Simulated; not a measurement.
# Cl10Pa2, PBE with spin-orbit coupling: a self-consistent calculation at fixed positions

Program: an electronic-structure code (development build), plane waves with its own PAW datasets. The cell matches entry 2310374 of the Crystallography Open Database, at 1.036 times its volume per atom.

## Input

Lengths are in Å, energies in eV and positions fractional. Keys for the starting density, mixing and convergence are left out.

```yaml
crystal:
  lattice:
    - [4.032444, 5.742565, 0.0]
    - [4.032444, -5.742565, 0.0]
    - [2.246481, 0.0, -8.155798]
  atoms:
    - { symbol: Cl, position: [0.2885, 0.7115, 0.75] }
    - { symbol: Cl, position: [0.7115, 0.2885, 0.25] }
    - { symbol: Cl, position: [0.3818, 0.2544, 0.6635] }
    - { symbol: Cl, position: [0.7456, 0.6182, 0.8365] }
    - { symbol: Cl, position: [0.6182, 0.7456, 0.3365] }
    - { symbol: Cl, position: [0.2544, 0.3818, 0.1635] }
    - { symbol: Cl, position: [0.1234, 0.8654, 0.4376] }
    - { symbol: Cl, position: [0.1346, 0.8766, 0.0624] }
    - { symbol: Cl, position: [0.8766, 0.1346, 0.5624] }
    - { symbol: Cl, position: [0.8654, 0.1234, 0.9376] }
    - { symbol: Pa, position: [0.0717, 0.9283, 0.75] }
    - { symbol: Pa, position: [0.9283, 0.0717, 0.25] }
kpoints:
  mp_grid: { grid: [3, 3, 3], shift: [0.5, 0.5, 0.5] }
magnetization:
  noncollinear: true
  spin_orbit: true
scf:
  occupations: { method: fermi_dirac, width: 0.0155 }
hamiltonian:
  pseudopotentials: { kind: paw_fr }
  xc: pbe
basis:
  ecutwfc: 420
```

## Result

- Free energy: -38270.7639 eV per cell, -3189.2303 eV per atom (its zero depends on the PAW datasets)
- Energy extrapolated to zero smearing: -38270.7639 eV per cell
- Valence electrons: 96
- k-points at the start of the run: 10
- Spin: spinor wavefunctions, with every site's spin moment under 0.01 μB

Electrons near each atom are the smooth valence density's integral over a sphere (radii in Å: Cl 1.28, Pa 1.40). The spheres may overlap, only waves up to 11 Å⁻¹ are summed, and the values aren't ionic charges.

| Atom | Electrons |
|---|---|
| Cl 1 | 6.23 |
| Cl 2 | 6.23 |
| Cl 3 | 6.23 |
| Cl 4 | 6.23 |
| Cl 5 | 6.23 |
| Cl 6 | 6.23 |
| Cl 7 | 6.23 |
| Cl 8 | 6.23 |
| Cl 9 | 6.23 |
| Cl 10 | 6.23 |
| Pa 11 | 9.69 |
| Pa 12 | 9.69 |

Long-wave Fourier components of the smooth valence density, as its integral over the cell times exp(-iG·r), in electrons:

| h k l | d, Å | Re | Im |
|---|---|---|---|
| 0 1 0 | 6.439 | 22.3 | 0.00 |
| 1 0 0 | 6.439 | 22.3 | 0.00 |
| 1 -1 0 | 5.743 | 16.1 | 0.00 |
| 0 1 1 | 5.700 | -13.5 | 0.00 |
| 1 0 1 | 5.700 | 13.5 | 0.00 |
| 1 -1 1 | 4.695 | 12.7 | 0.00 |
| 1 -1 -1 | 4.695 | -12.7 | 0.00 |
| 0 1 -1 | 4.587 | 5.10 | 0.00 |
| 1 0 -1 | 4.587 | -5.10 | 0.00 |
| 0 0 2 | 4.078 | -19.1 | 0.00 |
| 1 1 0 | 3.888 | 28.6 | 0.00 |
| 0 1 2 | 3.849 | -11.4 | 0.00 |
| 1 0 2 | 3.849 | -11.4 | 0.00 |
| 1 -2 0 | 3.435 | -6.94 | 0.00 |

This state isn't known to be the ground state.
